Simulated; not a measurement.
# Ge8Ni4Tb4, PBE: a self-consistent calculation at fixed positions

Program: an electronic-structure code (development build), plane waves with its own PAW datasets. The cell is a slab in vacuum. It was generated, and needn't be a real material.

## Input

Lengths are in Å, energies in eV and positions fractional. Keys for the starting density, mixing and convergence are left out.

```yaml
crystal:
  lattice:
    - [8.753815, 0.0, 0.0]
    - [-0.03365, 3.947049, 0.0]
    - [0.0, 0.0, 16.11584]
  atoms:
    - { symbol: Ge, position: [0.168525, 0.780208, 0.095407] }
    - { symbol: Ge, position: [0.261823, 0.768372, 0.374672] }
    - { symbol: Ge, position: [0.980592, 0.254855, 0.146041] }
    - { symbol: Ge, position: [0.073588, 0.24577, 0.38517] }
    - { symbol: Ge, position: [0.590163, 0.797491, 0.190771] }
    - { symbol: Ge, position: [0.65298, 0.8777, 0.434386] }
    - { symbol: Ge, position: [0.540481, 0.234455, 0.065595] }
    - { symbol: Ge, position: [0.616988, 0.244362, 0.323555] }
    - { symbol: Ni, position: [0.396529, 0.771816, 0.082204] }
    - { symbol: Ni, position: [0.498319, 0.800202, 0.325862] }
    - { symbol: Ni, position: [0.711922, 0.337723, 0.177548] }
    - { symbol: Ni, position: [0.808774, 0.289571, 0.401962] }
    - { symbol: Tb, position: [0.823919, 0.774244, 0.019957] }
    - { symbol: Tb, position: [0.927224, 0.78734, 0.264652] }
    - { symbol: Tb, position: [0.318924, 0.259115, 0.230773] }
    - { symbol: Tb, position: [0.397724, 0.305969, 0.473762] }
kpoints:
  mp_grid: { grid: [2, 5, 1], shift: [0.5, 0.0, 0.0] }
magnetization:
  spin_polarized: false
scf:
  occupations: { method: fermi_dirac }
  lower_state_search: "off"
hamiltonian:
  pseudopotentials: { kind: paw }
  xc: pbe
basis:
  ecutwfc: 420
```

## Result

- Free energy: -97475.6356 eV per cell, -6092.2272 eV per atom (its zero depends on the PAW datasets)
- Energy extrapolated to zero smearing: -97473.9170 eV per cell
- Valence electrons: 260
- k-points at the start of the run: 5
- Spin: not polarised

Electrons near each atom are the smooth valence density's integral over a sphere (radii in Å: Ge 1.40, Ni 1.38, Tb 1.40). The spheres may overlap, only waves up to 11 Å⁻¹ are summed, and the values aren't ionic charges.

| Atom | Electrons |
|---|---|
| Ge 1 | 13.20 |
| Ge 2 | 13.28 |
| Ge 3 | 13.08 |
| Ge 4 | 12.99 |
| Ge 5 | 13.43 |
| Ge 6 | 13.32 |
| Ge 7 | 13.07 |
| Ge 8 | 13.89 |
| Ni 9 | 18.11 |
| Ni 10 | 18.56 |
| Ni 11 | 18.12 |
| Ni 12 | 17.99 |
| Tb 13 | 16.81 |
| Tb 14 | 16.92 |
| Tb 15 | 16.90 |
| Tb 16 | 16.98 |

Long-wave Fourier components of the smooth valence density, as the integral over the cell of the density times exp(-iG·r), in electrons:

| h k l | d, Å | Re | Im |
|---|---|---|---|
| 0 0 1 | 16.116 | -0.21 | -167 |
| 1 0 0 | 8.754 | -37.7 | 20.4 |
| 0 0 2 | 8.058 | -3.37 | 5.09 |
| 1 0 1 | 7.692 | 21.5 | 26.1 |
| 1 0 -1 | 7.692 | -4.28 | -16.2 |
| 1 0 2 | 5.928 | -11.2 | -3.18 |
| 1 0 -2 | 5.928 | 0.98 | -3.98 |
| 0 0 3 | 5.372 | 6.95 | -60.9 |
| 1 0 3 | 4.579 | -1.99 | 12.5 |
| 1 0 -3 | 4.579 | 9.60 | -2.42 |
| 2 0 0 | 4.377 | 2.12 | 14.2 |
| 2 0 1 | 4.224 | 3.00 | -1.28 |
| 2 0 -1 | 4.224 | 4.69 | 10.4 |
| 0 0 4 | 4.029 | -22.4 | 1.12 |

This state isn't known to be the ground state. Spin polarisation was switched off, and a magnetic state may lie much lower.
